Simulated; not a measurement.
# Sr8Zn8As12, a composed functional: a self-consistent calculation at fixed positions

Program: an electronic-structure code (development build), plane waves with its own PAW datasets. The cell is a slab in vacuum. It was generated, and needn't be a real material.

## Input

Lengths are in Å, energies in eV and positions fractional. Keys for the starting density, mixing and convergence are left out.

```yaml
crystal:
  lattice:
    - [13.55546, 0.0, 0.0]
    - [-0.025659, 4.396786, 0.0]
    - [0.0, 0.0, 28.34823219]
  atoms:
    - { symbol: Sr, position: [0.051007, 0.28972, 0.43548441] }
    - { symbol: Sr, position: [0.619885, 0.751325, 0.64238275] }
    - { symbol: Sr, position: [0.540561, 0.213487, 0.35579826] }
    - { symbol: Sr, position: [0.124083, 0.700745, 0.5593624] }
    - { symbol: Sr, position: [0.871385, 0.189325, 0.32669734] }
    - { symbol: Sr, position: [0.457181, 0.762363, 0.53785302] }
    - { symbol: Sr, position: [0.698348, 0.258877, 0.4557735] }
    - { symbol: Sr, position: [0.275383, 0.764752, 0.6734457] }
    - { symbol: Zn, position: [0.285764, 0.235484, 0.48819093] }
    - { symbol: Zn, position: [0.870798, 0.744186, 0.70015767] }
    - { symbol: Zn, position: [0.291397, 0.250817, 0.29984233] }
    - { symbol: Zn, position: [0.867788, 0.80257, 0.51602733] }
    - { symbol: Zn, position: [0.381693, 0.777564, 0.42097745] }
    - { symbol: Zn, position: [0.968402, 0.237126, 0.63216999] }
    - { symbol: Zn, position: [0.198656, 0.767307, 0.36885268] }
    - { symbol: Zn, position: [0.752318, 0.296338, 0.58077076] }
    - { symbol: As, position: [0.702921, 0.754503, 0.37371685] }
    - { symbol: As, position: [0.278514, 0.262298, 0.5824327] }
    - { symbol: As, position: [0.867861, 0.732867, 0.41348397] }
    - { symbol: As, position: [0.453909, 0.297616, 0.63507065] }
    - { symbol: As, position: [0.118145, 0.268527, 0.341309] }
    - { symbol: As, position: [0.689727, 0.784697, 0.54435111] }
    - { symbol: As, position: [0.455198, 0.271462, 0.45686696] }
    - { symbol: As, position: [0.039511, 0.798457, 0.66990504] }
    - { symbol: As, position: [0.381852, 0.721198, 0.32423761] }
    - { symbol: As, position: [0.967054, 0.217219, 0.53592048] }
    - { symbol: As, position: [0.20274, 0.738355, 0.45175801] }
    - { symbol: As, position: [0.782611, 0.22162, 0.6651183] }
kpoints:
  mp_grid: { grid: [2, 4, 1], shift: [0.0, 0.5, 0.0] }
magnetization:
  spin_polarized: false
scf:
  occupations: { method: fermi_dirac, width: 0.0399 }
  lower_state_search: "off"
hamiltonian:
  pseudopotentials: { kind: paw }
  xc:
    exchange: { pbe: { weight: 1.0, kappa: 1.096, mu: 0.1905 } }
    correlation: lda
efield:
  axis: 3
  dipole_correction: true
basis:
  ecutwfc: 420
```

## Result

- Free energy: -113905.4246 eV per cell, -4068.0509 eV per atom (its zero depends on the PAW datasets)
- Energy extrapolated to zero smearing: -113905.4246 eV per cell
- Valence electrons: 356
- k-points at the start of the run: 4
- Spin: not polarised

Electrons near each atom are the smooth valence density's integral over a sphere (radii in Å: Sr 1.40, Zn 1.40, As 1.40). The spheres may overlap, only waves up to 11 Å⁻¹ are summed, and the values aren't ionic charges.

| Atom | Electrons |
|---|---|
| Sr 1 | 8.11 |
| Sr 2 | 8.09 |
| Sr 3 | 8.05 |
| Sr 4 | 8.08 |
| Sr 5 | 7.99 |
| Sr 6 | 8.01 |
| Sr 7 | 8.03 |
| Sr 8 | 7.96 |
| Zn 9 | 11.23 |
| Zn 10 | 11.06 |
| Zn 11 | 11.05 |
| Zn 12 | 11.21 |
| Zn 13 | 11.19 |
| Zn 14 | 11.15 |
| Zn 15 | 11.31 |
| Zn 16 | 11.22 |
| As 17 | 14.12 |
| As 18 | 14.04 |
| As 19 | 14.08 |
| As 20 | 13.97 |
| As 21 | 14.12 |
| As 22 | 14.23 |
| As 23 | 14.23 |
| As 24 | 14.08 |
| As 25 | 14.05 |
| As 26 | 14.16 |
| As 27 | 14.29 |
| As 28 | 14.12 |

Long-wave Fourier components of the smooth valence density, as its integral over the cell times exp(-iG·r), in electrons:

| h k l | d, Å | Re | Im |
|---|---|---|---|
| 0 0 1 | 28.348 | -260 | -0.97 |
| 0 0 2 | 14.174 | 62.7 | 2.51 |
| 1 0 0 | 13.555 | 15.0 | -11.8 |
| 1 0 1 | 12.229 | -42.3 | 26.3 |
| 1 0 -1 | 12.229 | 27.5 | -13.3 |
| 1 0 2 | 9.796 | 26.6 | -13.3 |
| 1 0 -2 | 9.796 | -38.0 | 17.7 |
| 0 0 3 | 9.449 | 67.8 | -4.26 |
| 1 0 3 | 7.752 | 4.99 | -6.62 |
| 1 0 -3 | 7.752 | 10.6 | 1.86 |
| 0 0 4 | 7.087 | -58.3 | 4.60 |
| 2 0 0 | 6.778 | -32.0 | 38.5 |
| 2 0 1 | 6.592 | 17.3 | -7.69 |
| 2 0 -1 | 6.592 | 29.0 | -39.2 |

This state isn't known to be the ground state.
